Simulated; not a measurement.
# S2Tl2Br2, a composed functional: a self-consistent calculation at fixed positions

Program: an electronic-structure code (development build), plane waves with its own PAW datasets. The cell is a known structure type with other elements put in, at an estimated volume. It was generated, and needn't be a real material.

## Input

Lengths are in Å, energies in eV and positions fractional. Keys for the starting density, mixing and convergence are left out.

```yaml
crystal:
  lattice:
    - [4.128691, 0.0, 0.0]
    - [0.0, 4.128691, 0.0]
    - [0.0, 0.0, 8.433093]
  atoms:
    - { symbol: S, position: [0.0, 0.5, 0.145] }
    - { symbol: S, position: [0.5, 0.0, 0.855] }
    - { symbol: Tl, position: [0.0, 0.0, 0.0] }
    - { symbol: Tl, position: [0.5, 0.5, 0.0] }
    - { symbol: Br, position: [0.0, 0.5, 0.66] }
    - { symbol: Br, position: [0.5, 0.0, 0.34] }
kpoints:
  mp_grid: { grid: [4, 4, 2], shift: [0.0, 0.0, 0.5] }
magnetization:
  spin_polarized: false
scf:
  occupations: { method: fermi_dirac }
  lower_state_search: "off"
hamiltonian:
  pseudopotentials: { kind: paw }
  xc: { exchange: { rpbe: 0.52, b88: 0.48 }, correlation: lyp }
basis:
  ecutwfc: 420
```

## Result

- Free energy: -30305.8381 eV per cell, -5050.9730 eV per atom (its zero depends on the PAW datasets)
- Energy extrapolated to zero smearing: -30305.7761 eV per cell
- Valence electrons: 52
- k-points at the start of the run: 6
- Spin: not polarised

Electrons near each atom are the smooth valence density's integral over a sphere (radii in Å: S 1.32, Tl 1.40, Br 1.40). The spheres may overlap, only waves up to 11 Å⁻¹ are summed, and the values aren't ionic charges.

| Atom | Electrons |
|---|---|
| S 1 | 5.63 |
| S 2 | 5.63 |
| Tl 3 | 11.78 |
| Tl 4 | 11.78 |
| Br 5 | 5.96 |
| Br 6 | 5.96 |

Long-wave Fourier components of the smooth valence density, as its integral over the cell times exp(-iG·r), in electrons:

| h k l | d, Å | Re | Im |
|---|---|---|---|
| 0 0 1 | 8.433 | 23.2 | 0.00 |
| 0 0 2 | 4.216 | 12.4 | 0.00 |
| 0 1 1 | 3.708 | 0.00 | -1.22 |
| 0 1 -1 | 3.708 | 0.00 | 1.22 |
| 1 0 1 | 3.708 | 0.00 | 1.22 |
| 1 0 -1 | 3.708 | 0.00 | -1.22 |
| 0 1 2 | 2.950 | 0.00 | 9.94 |
| 0 1 -2 | 2.950 | 0.00 | -9.94 |
| 1 0 2 | 2.950 | 0.00 | -9.94 |
| 1 0 -2 | 2.950 | 0.00 | 9.94 |
| 1 1 0 | 2.919 | 2.91 | 0.00 |
| 1 -1 0 | 2.919 | 2.91 | 0.00 |
| 0 0 3 | 2.811 | 13.8 | 0.00 |
| 1 1 1 | 2.759 | 12.2 | 0.00 |

This state isn't known to be the ground state.
